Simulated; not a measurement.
# InCe3, a composed functional: a self-consistent calculation at fixed positions

Program: an electronic-structure code (development build), plane waves with its own PAW datasets. The cell is a known structure type with other elements put in, at an estimated volume. It was generated, and needn't be a real material.

## Input

Lengths are in Å, energies in eV and positions fractional. Keys for the starting density, mixing and convergence are left out.

```yaml
crystal:
  lattice:
    - [5.02891376, 0.0, 0.0]
    - [0.0, 5.02891376, 0.0]
    - [0.0, 0.0, 5.02891376]
  atoms:
    - { symbol: In, position: [0.0, 0.0, 0.0] }
    - { symbol: Ce, position: [0.0, 0.5, 0.5], spin: 1.0 }
    - { symbol: Ce, position: [0.5, 0.0, 0.5], spin: 1.0 }
    - { symbol: Ce, position: [0.5, 0.5, 0.0], spin: 1.0 }
kpoints:
  mp_grid: { grid: [4, 4, 4], shift: [0, 0, 0] }
magnetization:
  spin_polarized: true
scf:
  occupations: { method: fermi_dirac, width: 0.0516 }
hamiltonian:
  pseudopotentials: { kind: paw }
  xc:
    exchange: pbe
    correlation: pbe
    exx: [{ coeff: 0.277, omega: 0.896 }, { coeff: 0.046 }]
basis:
  ecutwfc: 420
```

## Result

- Free energy: -25340.1739 eV per cell, -6335.0435 eV per atom (its zero depends on the PAW datasets)
- Energy extrapolated to zero smearing: -25340.1624 eV per cell
- Valence electrons: 49
- k-points at the start of the run: 10
- Spin: collinear
- Total spin moment of the cell: about 4.7 μB

Electrons near each atom are the smooth valence density's integral over a sphere (radii in Å: In 1.40, Ce 1.40). The spheres may overlap, only waves up to 11 Å⁻¹ are summed, and the values aren't ionic charges. The spin moments are the program's own, from other spheres that don't overlap.

| Atom | Electrons | Spin moment, μB |
|---|---|---|
| In 1 | 11.49 | -0.03 |
| Ce 2 | 9.37 | 1.34 |
| Ce 3 | 9.37 | 1.34 |
| Ce 4 | 9.37 | 1.34 |

Long-wave Fourier components of the smooth valence density, as its integral over the cell times exp(-iG·r), in electrons:

| h k l | d, Å | Re | Im |
|---|---|---|---|
| 0 0 1 | 5.029 | 2.30 | 0.00 |
| 0 1 0 | 5.029 | 2.30 | 0.00 |
| 1 0 0 | 5.029 | 2.30 | 0.00 |
| 0 1 1 | 3.556 | 2.90 | 0.00 |
| 0 1 -1 | 3.556 | 2.90 | 0.00 |
| 1 0 1 | 3.556 | 2.90 | 0.00 |
| 1 0 -1 | 3.556 | 2.90 | 0.00 |
| 1 1 0 | 3.556 | 2.90 | 0.00 |
| 1 -1 0 | 3.556 | 2.90 | 0.00 |
| 1 1 1 | 2.903 | 20.1 | 0.00 |
| 1 1 -1 | 2.903 | 20.1 | 0.00 |
| 1 -1 1 | 2.903 | 20.1 | 0.00 |
| 1 -1 -1 | 2.903 | 20.1 | 0.00 |
| 0 0 2 | 2.514 | 15.9 | 0.00 |

This state isn't known to be the ground state. An open f shell has many self-consistent states, and a run often ends in a higher one.
